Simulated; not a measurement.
# Co2ScSn, PBE: a self-consistent calculation at fixed positions

Program: an electronic-structure code (development build), plane waves with its own PAW datasets. The cell is strained, with displaced atoms. It was generated, and needn't be a real material.

## Input

Lengths are in Å, energies in eV and positions fractional. Keys for the starting density, mixing and convergence are left out.

```yaml
crystal:
  lattice:
    - [0.067022, 3.172332, 2.979092]
    - [3.103065, 0.047893, 2.998222]
    - [3.062076, 3.150473, 0.088882]
  atoms:
    - { symbol: Co, position: [0.331437, 0.269794, 0.2372] }
    - { symbol: Co, position: [0.710846, 0.723536, 0.820298] }
    - { symbol: Sc, position: [0.507911, 0.525558, 0.475471] }
    - { symbol: Sn, position: [0.968322, 0.999921, 0.987108] }
kpoints:
  mp_grid: { grid: [5, 5, 5], shift: [0.0, 0.0, 0.0] }
magnetization:
  spin_polarized: false
scf:
  occupations: { method: fermi_dirac }
  lower_state_search: "off"
hamiltonian:
  pseudopotentials: { kind: paw }
  xc: pbe
basis:
  ecutwfc: 420
```

## Result

- Free energy: -18412.3330 eV per cell, -4603.0833 eV per atom (its zero depends on the PAW datasets)
- Energy extrapolated to zero smearing: -18412.2742 eV per cell
- Valence electrons: 59
- k-points at the start of the run: 63
- Spin: not polarised

Electrons near each atom are the smooth valence density's integral over a sphere (radii in Å: Co 1.39, Sc 1.40, Sn 1.40). The spheres may overlap, only waves up to 11 Å⁻¹ are summed, and the values aren't ionic charges.

| Atom | Electrons |
|---|---|
| Co 1 | 17.14 |
| Co 2 | 17.03 |
| Sc 3 | 10.09 |
| Sn 4 | 12.81 |

Long-wave Fourier components of the smooth valence density, as the integral over the cell of the density times exp(-iG·r), in electrons:

| h k l | d, Å | Re | Im |
|---|---|---|---|
| 1 1 1 | 3.591 | 8.56 | 0.94 |
| 0 1 0 | 3.517 | -1.85 | 1.08 |
| 1 0 0 | 3.484 | -8.20 | 3.52 |
| 0 0 1 | 3.450 | 8.97 | -1.65 |
| 1 0 1 | 3.137 | -9.69 | 11.0 |
| 0 1 1 | 3.047 | -10.3 | 4.68 |
| 1 1 0 | 2.942 | -7.52 | 2.71 |
| 1 1 2 | 2.194 | 28.4 | -6.90 |
| 1 -1 0 | 2.177 | 30.0 | -1.44 |
| 2 1 1 | 2.171 | 24.5 | -4.61 |
| 1 2 1 | 2.156 | 27.9 | -4.40 |
| 0 1 -1 | 2.122 | 27.9 | 1.92 |
| 1 0 -1 | 2.080 | 25.4 | 0.53 |
| 2 1 2 | 1.898 | -5.25 | 6.29 |

This state isn't known to be the ground state. Spin polarisation was switched off, and a magnetic state may lie much lower.
